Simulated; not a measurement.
# Ru2Te4, PBE with spin-orbit coupling: a self-consistent calculation at fixed positions

Program: an electronic-structure code (development build), plane waves with its own PAW datasets. The cell is a known structure type with other elements put in, at an estimated volume. It was generated, and needn't be a real material.

## Input

Lengths are in Å, energies in eV and positions fractional. Keys for the starting density, mixing and convergence are left out.

```yaml
crystal:
  lattice:
    - [6.34169472, 0.0, 0.0]
    - [0.0, 6.34169472, 0.0]
    - [0.0, 0.0, 4.3718407]
  atoms:
    - { symbol: Ru, position: [0.0, 0.0, 0.0], spin: 2, spin_axis: [0.0, 0.0, 1.0] }
    - { symbol: Ru, position: [0.5, 0.5, 0.5], spin: 2, spin_axis: [0.0, 0.0, 1.0] }
    - { symbol: Te, position: [0.31, 0.31, 0.0] }
    - { symbol: Te, position: [0.19, 0.81, 0.5] }
    - { symbol: Te, position: [0.69, 0.69, 0.0] }
    - { symbol: Te, position: [0.81, 0.19, 0.5] }
kpoints:
  mp_grid: { grid: [3, 3, 4], shift: [0.0, 0.0, 0.0] }
magnetization:
  noncollinear: true
  spin_orbit: true
scf:
  occupations: { method: fermi_dirac }
hamiltonian:
  pseudopotentials: { kind: paw_fr }
  xc: pbe
basis:
  ecutwfc: 420
```

## Result

- Free energy: -39690.6895 eV per cell, -6615.1149 eV per atom (its zero depends on the PAW datasets)
- Energy extrapolated to zero smearing: -39690.5884 eV per cell
- Valence electrons: 96
- k-points at the start of the run: 9
- Spin: spinor wavefunctions, with every site's spin moment under 0.01 μB

Electrons near each atom are the smooth valence density's integral over a sphere (radii in Å: Ru 1.40, Te 1.40). The spheres may overlap, only waves up to 11 Å⁻¹ are summed, and the values aren't ionic charges.

| Atom | Electrons |
|---|---|
| Ru 1 | 14.95 |
| Ru 2 | 14.95 |
| Te 3 | 14.01 |
| Te 4 | 14.01 |
| Te 5 | 14.01 |
| Te 6 | 14.01 |

Long-wave Fourier components of the smooth valence density, as its integral over the cell times exp(-iG·r), in electrons:

| h k l | d, Å | Re | Im |
|---|---|---|---|
| 1 1 0 | 4.484 | 31.7 | 0.00 |
| 1 -1 0 | 4.484 | 31.7 | 0.00 |
| 0 1 1 | 3.599 | 6.41 | 0.00 |
| 0 1 -1 | 3.599 | 6.41 | 0.00 |
| 1 0 1 | 3.599 | 6.41 | 0.00 |
| 1 0 -1 | 3.599 | 6.41 | 0.00 |
| 0 2 0 | 3.171 | -8.26 | 0.00 |
| 2 0 0 | 3.171 | -8.26 | 0.00 |
| 1 1 1 | 3.130 | -33.4 | 0.00 |
| 1 1 -1 | 3.130 | -33.4 | 0.00 |
| 1 -1 1 | 3.130 | 33.4 | 0.00 |
| 1 -1 -1 | 3.130 | 33.4 | 0.00 |
| 1 2 0 | 2.836 | 22.7 | 0.00 |
| 1 -2 0 | 2.836 | -22.7 | 0.00 |

This state isn't known to be the ground state.
